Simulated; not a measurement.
# SbClBa2, PBE: a self-consistent calculation at fixed positions

Program: an electronic-structure code (development build), plane waves with its own PAW datasets. The cell is disordered. It was generated, and needn't be a real material.

## Input

Lengths are in Å, energies in eV and positions fractional. Keys for the starting density, mixing and convergence are left out.

```yaml
crystal:
  lattice:
    - [4.651813, -0.052843, -0.078584]
    - [-0.167108, 6.25908, 0.234425]
    - [0.014509, 0.134066, 5.342044]
  atoms:
    - { symbol: Sb, position: [0.561202, 0.219583, 0.994159] }
    - { symbol: Cl, position: [0.070201, 0.432483, 0.864789] }
    - { symbol: Ba, position: [0.061207, 0.077, 0.450685] }
    - { symbol: Ba, position: [0.571017, 0.570914, 0.47094] }
kpoints:
  mp_grid: { grid: [4, 3, 4], shift: [0.5, 0.5, 0.5] }
magnetization:
  spin_polarized: false
scf:
  occupations: { method: fermi_dirac }
  lower_state_search: "off"
hamiltonian:
  pseudopotentials: { kind: paw }
  xc: pbe
basis:
  ecutwfc: 420
```

## Result

- Free energy: -19465.2282 eV per cell, -4866.3071 eV per atom (its zero depends on the PAW datasets)
- Energy extrapolated to zero smearing: -19465.1615 eV per cell
- Valence electrons: 42
- k-points at the start of the run: 24
- Spin: not polarised

Electrons near each atom are the smooth valence density's integral over a sphere (radii in Å: Sb 1.40, Cl 1.28, Ba 1.40). The spheres may overlap, only waves up to 11 Å⁻¹ are summed, and the values aren't ionic charges.

| Atom | Electrons |
|---|---|
| Sb 1 | 13.13 |
| Cl 2 | 6.24 |
| Ba 3 | 7.38 |
| Ba 4 | 7.39 |

Long-wave Fourier components of the smooth valence density, as its integral over the cell times exp(-iG·r), in electrons:

| h k l | d, Å | Re | Im |
|---|---|---|---|
| 0 1 0 | 6.249 | -3.04 | -15.7 |
| 0 0 1 | 5.333 | 3.27 | 1.43 |
| 1 0 0 | 4.649 | -6.13 | 2.55 |
| 0 1 1 | 4.186 | 1.00 | -16.1 |
| 0 1 -1 | 3.938 | -1.94 | -7.91 |
| 1 -1 0 | 3.799 | 0.86 | -5.01 |
| 1 1 0 | 3.664 | 3.47 | 3.19 |
| 1 0 -1 | 3.526 | -7.88 | 0.17 |
| 1 0 1 | 3.484 | -5.63 | 4.35 |
| 1 -1 -1 | 3.166 | -12.2 | -2.37 |
| 0 2 0 | 3.124 | -1.56 | -6.52 |
| 1 1 1 | 3.058 | -6.71 | 10.4 |
| 1 -1 1 | 3.027 | -14.7 | -9.64 |
| 1 1 -1 | 2.983 | -3.08 | 17.3 |

This state isn't known to be the ground state.
